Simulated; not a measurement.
# Sn2Rb4Au7, a composed functional: a self-consistent calculation at fixed positions

Program: an electronic-structure code (development build), plane waves with its own PAW datasets. The cell is a slab in vacuum. It was generated, and needn't be a real material.

## Input

Lengths are in Å, energies in eV and positions fractional. Keys for the starting density, mixing and convergence are left out.

```yaml
crystal:
  lattice:
    - [6.891545, 0.0, 0.0]
    - [-3.48623, 5.908815, 0.0]
    - [0.0, 0.0, 25.1489387]
  atoms:
    - { symbol: Sn, position: [0.27635, 0.717376, 0.49687438] }
    - { symbol: Sn, position: [0.272797, 0.68756, 0.61316511] }
    - { symbol: Rb, position: [0.598346, 0.362873, 0.52204431] }
    - { symbol: Rb, position: [0.935711, 0.046175, 0.58364381] }
    - { symbol: Au, position: [0.962905, 0.048908, 0.36357427] }
    - { symbol: Au, position: [0.46706, 0.485781, 0.65795292] }
    - { symbol: Au, position: [0.467892, 0.075104, 0.65755609] }
    - { symbol: Au, position: [0.888845, 0.497858, 0.66201357] }
    - { symbol: Au, position: [0.075528, 0.894935, 0.44942429] }
    - { symbol: Au, position: [0.673637, 0.902977, 0.45405985] }
    - { symbol: Au, position: [0.118497, 0.322386, 0.45278067] }
    - { symbol: Rb, position: [0.609658, 0.36437, 0.38626508] }
    - { symbol: Rb, position: [0.290496, 0.726108, 0.33798643] }
kpoints:
  mp_grid: { grid: [3, 3, 1], shift: [0.0, 0.0, 0.0] }
magnetization:
  spin_polarized: false
scf:
  occupations: { method: fermi_dirac, width: 0.0901 }
  lower_state_search: "off"
hamiltonian:
  pseudopotentials: { kind: paw }
  xc:
    exchange: { pbe: { weight: 1.0, kappa: 0.712, mu: 0.1616 } }
    correlation: { pbe: { weight: 1.0, beta: 0.0826 } }
efield:
  axis: 3
  dipole_correction: true
  amplitude: 0.049
basis:
  ecutwfc: 420
```

## Result

- Free energy: -116153.1041 eV per cell, -8934.8542 eV per atom (its zero depends on the PAW datasets)
- Energy extrapolated to zero smearing: -116153.0368 eV per cell
- Valence electrons: 197
- k-points at the start of the run: 5
- Spin: not polarised

Electrons near each atom are the smooth valence density's integral over a sphere (radii in Å: Sn 1.40, Rb 1.40, Au 1.40). The spheres may overlap, only waves up to 11 Å⁻¹ are summed, and the values aren't ionic charges.

| Atom | Electrons |
|---|---|
| Sn 1 | 12.40 |
| Sn 2 | 12.38 |
| Rb 3 | 7.45 |
| Rb 4 | 7.44 |
| Au 5 | 17.77 |
| Au 6 | 17.76 |
| Au 7 | 17.79 |
| Au 8 | 17.76 |
| Au 9 | 17.89 |
| Au 10 | 17.83 |
| Au 11 | 17.84 |
| Rb 12 | 7.44 |
| Rb 13 | 7.43 |

Long-wave Fourier components of the smooth valence density, as its integral over the cell times exp(-iG·r), in electrons:

| h k l | d, Å | Re | Im |
|---|---|---|---|
| 0 0 1 | 25.149 | -149 | 17.7 |
| 0 0 2 | 12.575 | 45.2 | -7.14 |
| 0 0 3 | 8.383 | 33.7 | -30.3 |
| 0 0 4 | 6.287 | -39.6 | 64.6 |
| 1 -1 0 | 5.971 | -2.48 | 10.8 |
| 1 0 0 | 5.936 | 5.82 | -15.3 |
| 0 1 0 | 5.909 | 6.69 | 7.38 |
| 1 -1 1 | 5.809 | 18.7 | -35.6 |
| 1 -1 -1 | 5.809 | -20.8 | 7.16 |
| 1 0 1 | 5.777 | -8.86 | -14.5 |
| 1 0 -1 | 5.777 | -10.2 | 42.1 |
| 0 1 1 | 5.752 | -8.05 | -38.5 |
| 0 1 -1 | 5.752 | -13.4 | 21.0 |
| 1 -1 2 | 5.394 | -15.1 | 48.9 |

This state isn't known to be the ground state.
